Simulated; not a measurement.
# Pt4Cd4Sr4, a composed functional: a self-consistent calculation at fixed positions

Program: an electronic-structure code (development build), plane waves with its own PAW datasets. The cell is strained, with displaced atoms. It was generated, and needn't be a real material.

## Input

Lengths are in Å, energies in eV and positions fractional. Keys for the starting density, mixing and convergence are left out.

```yaml
crystal:
  lattice:
    - [7.724575, 0.02995, 0.022572]
    - [0.017703, 4.40769, -0.027737]
    - [0.025741, -0.053513, 8.64274]
  atoms:
    - { symbol: Pt, position: [0.276359, 0.259863, 0.377562] }
    - { symbol: Pt, position: [0.232363, 0.740814, 0.876311] }
    - { symbol: Pt, position: [0.769973, 0.239472, 0.129158] }
    - { symbol: Pt, position: [0.729134, 0.748877, 0.622365] }
    - { symbol: Cd, position: [0.144685, 0.247217, 0.060341] }
    - { symbol: Cd, position: [0.362363, 0.741812, 0.560854] }
    - { symbol: Cd, position: [0.641104, 0.238952, 0.429458] }
    - { symbol: Cd, position: [0.848969, 0.734894, 0.935794] }
    - { symbol: Sr, position: [0.028491, 0.256394, 0.694923] }
    - { symbol: Sr, position: [0.472962, 0.768604, 0.179989] }
    - { symbol: Sr, position: [0.532071, 0.242588, 0.823381] }
    - { symbol: Sr, position: [0.963411, 0.750429, 0.324192] }
kpoints:
  mp_grid: { grid: [3, 4, 2], shift: [0.0, 0.5, 0.5] }
magnetization:
  spin_polarized: false
scf:
  occupations: { method: gaussian, width: 0.0744 }
  lower_state_search: "off"
hamiltonian:
  pseudopotentials: { kind: paw }
  xc: { exchange: slater, correlation: lyp }
basis:
  ecutwfc: 420
```

## Result

- Free energy: -94407.8364 eV per cell, -7867.3197 eV per atom (its zero depends on the PAW datasets)
- Energy extrapolated to zero smearing: -94407.8340 eV per cell
- Valence electrons: 192
- k-points at the start of the run: 12
- Spin: not polarised

Electrons near each atom are the smooth valence density's integral over a sphere (radii in Å: Pt 1.40, Cd 1.40, Sr 1.40). The spheres may overlap, only waves up to 11 Å⁻¹ are summed, and the values aren't ionic charges.

| Atom | Electrons |
|---|---|
| Pt 1 | 16.89 |
| Pt 2 | 16.90 |
| Pt 3 | 16.92 |
| Pt 4 | 16.90 |
| Cd 5 | 18.80 |
| Cd 6 | 18.81 |
| Cd 7 | 18.83 |
| Cd 8 | 18.80 |
| Sr 9 | 8.06 |
| Sr 10 | 8.08 |
| Sr 11 | 8.06 |
| Sr 12 | 8.06 |

Long-wave Fourier components of the smooth valence density, as its integral over the cell times exp(-iG·r), in electrons:

| h k l | d, Å | Re | Im |
|---|---|---|---|
| 0 0 1 | 8.642 | 0.45 | -0.71 |
| 1 0 0 | 7.724 | -2.63 | 1.45 |
| 1 0 1 | 5.776 | 34.8 | 0.96 |
| 1 0 -1 | 5.742 | 32.7 | -1.55 |
| 0 1 0 | 4.407 | -1.00 | -0.05 |
| 0 0 2 | 4.321 | 28.3 | 3.16 |
| 0 1 -1 | 3.946 | 40.0 | 1.66 |
| 0 1 1 | 3.906 | -40.1 | -3.83 |
| 2 0 0 | 3.862 | -43.4 | 1.24 |
| 1 1 0 | 3.841 | -3.00 | 1.77 |
| 1 -1 0 | 3.815 | -0.69 | 2.95 |
| 1 0 2 | 3.781 | 12.4 | -2.52 |
| 1 0 -2 | 3.761 | -14.6 | -1.51 |
| 2 0 1 | 3.534 | -8.03 | -1.75 |

This state isn't known to be the ground state.
